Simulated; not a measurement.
# Ho2Au2Se5Zn2, PBE: a self-consistent calculation at fixed positions

Program: an electronic-structure code (development build), plane waves with its own PAW datasets. The cell is a crystal's, with a point defect. It was generated, and needn't be a real material.

## Input

Lengths are in Å, energies in eV and positions fractional. Keys for the starting density, mixing and convergence are left out.

```yaml
crystal:
  lattice:
    - [3.92547, -0.000129, -0.014858]
    - [1.962984, -7.517846, -0.040348]
    - [0.039187, -0.045196, -10.274907]
  atoms:
    - { symbol: Ho, position: [0.994623, 0.004364, 0.01548] }
    - { symbol: Ho, position: [0.018484, 0.99031, 0.493177] }
    - { symbol: Au, position: [0.792402, 0.52274, 0.753238] }
    - { symbol: Au, position: [0.212292, 0.499622, 0.27676] }
    - { symbol: Se, position: [0.409081, 0.210912, 0.962347] }
    - { symbol: Se, position: [0.574032, 0.764776, 0.443981] }
    - { symbol: Se, position: [0.580061, 0.78462, 0.065257] }
    - { symbol: Se, position: [0.432674, 0.231372, 0.525261] }
    - { symbol: Se, position: [0.886649, 0.125826, 0.24448] }
    - { symbol: Zn, position: [0.469441, 0.097517, 0.751015] }
    - { symbol: Zn, position: [0.50642, 0.910895, 0.25695] }
kpoints:
  mp_grid: { grid: [5, 3, 2], shift: [0.0, 0.0, 0.5] }
magnetization:
  spin_polarized: false
scf:
  occupations: { method: fermi_dirac, width: 0.045 }
  lower_state_search: "off"
hamiltonian:
  pseudopotentials: { kind: paw }
  xc: pbe
total_charge: 1
basis:
  ecutwfc: 420
```

## Result

- Free energy: -82925.4231 eV per cell, -7538.6748 eV per atom (its zero depends on the PAW datasets)
- Energy extrapolated to zero smearing: -82925.2105 eV per cell
- Valence electrons: 183
- k-points at the start of the run: 15
- Spin: not polarised

Electrons near each atom are the smooth valence density's integral over a sphere (radii in Å: Ho 1.40, Au 1.40, Se 1.40, Zn 1.40). The spheres may overlap, only waves up to 11 Å⁻¹ are summed, and the values aren't ionic charges.

| Atom | Electrons |
|---|---|
| Ho 1 | 19.34 |
| Ho 2 | 19.15 |
| Au 3 | 17.48 |
| Au 4 | 17.45 |
| Se 5 | 15.11 |
| Se 6 | 15.18 |
| Se 7 | 15.20 |
| Se 8 | 14.95 |
| Se 9 | 15.12 |
| Zn 10 | 11.08 |
| Zn 11 | 11.79 |

Long-wave Fourier components of the smooth valence density, as its integral over the cell times exp(-iG·r), in electrons:

| h k l | d, Å | Re | Im |
|---|---|---|---|
| 0 0 1 | 10.274 | -3.19 | -23.4 |
| 0 1 0 | 7.518 | 42.4 | -7.87 |
| 0 1 1 | 6.093 | 21.1 | -16.1 |
| 0 1 -1 | 6.042 | -9.56 | 11.7 |
| 0 0 2 | 5.137 | 14.9 | 4.90 |
| 0 1 2 | 4.259 | 44.2 | -4.19 |
| 0 1 -2 | 4.224 | 41.3 | 10.5 |
| 1 1 0 | 3.798 | -12.3 | -2.65 |
| 1 0 0 | 3.798 | -15.0 | 5.15 |
| 0 2 0 | 3.759 | 19.0 | -16.9 |
| 1 1 1 | 3.574 | 2.54 | -16.7 |
| 1 0 1 | 3.568 | -7.69 | -3.18 |
| 1 0 -1 | 3.557 | 11.0 | 10.7 |
| 1 1 -1 | 3.551 | -7.70 | 12.3 |

This state isn't known to be the ground state.
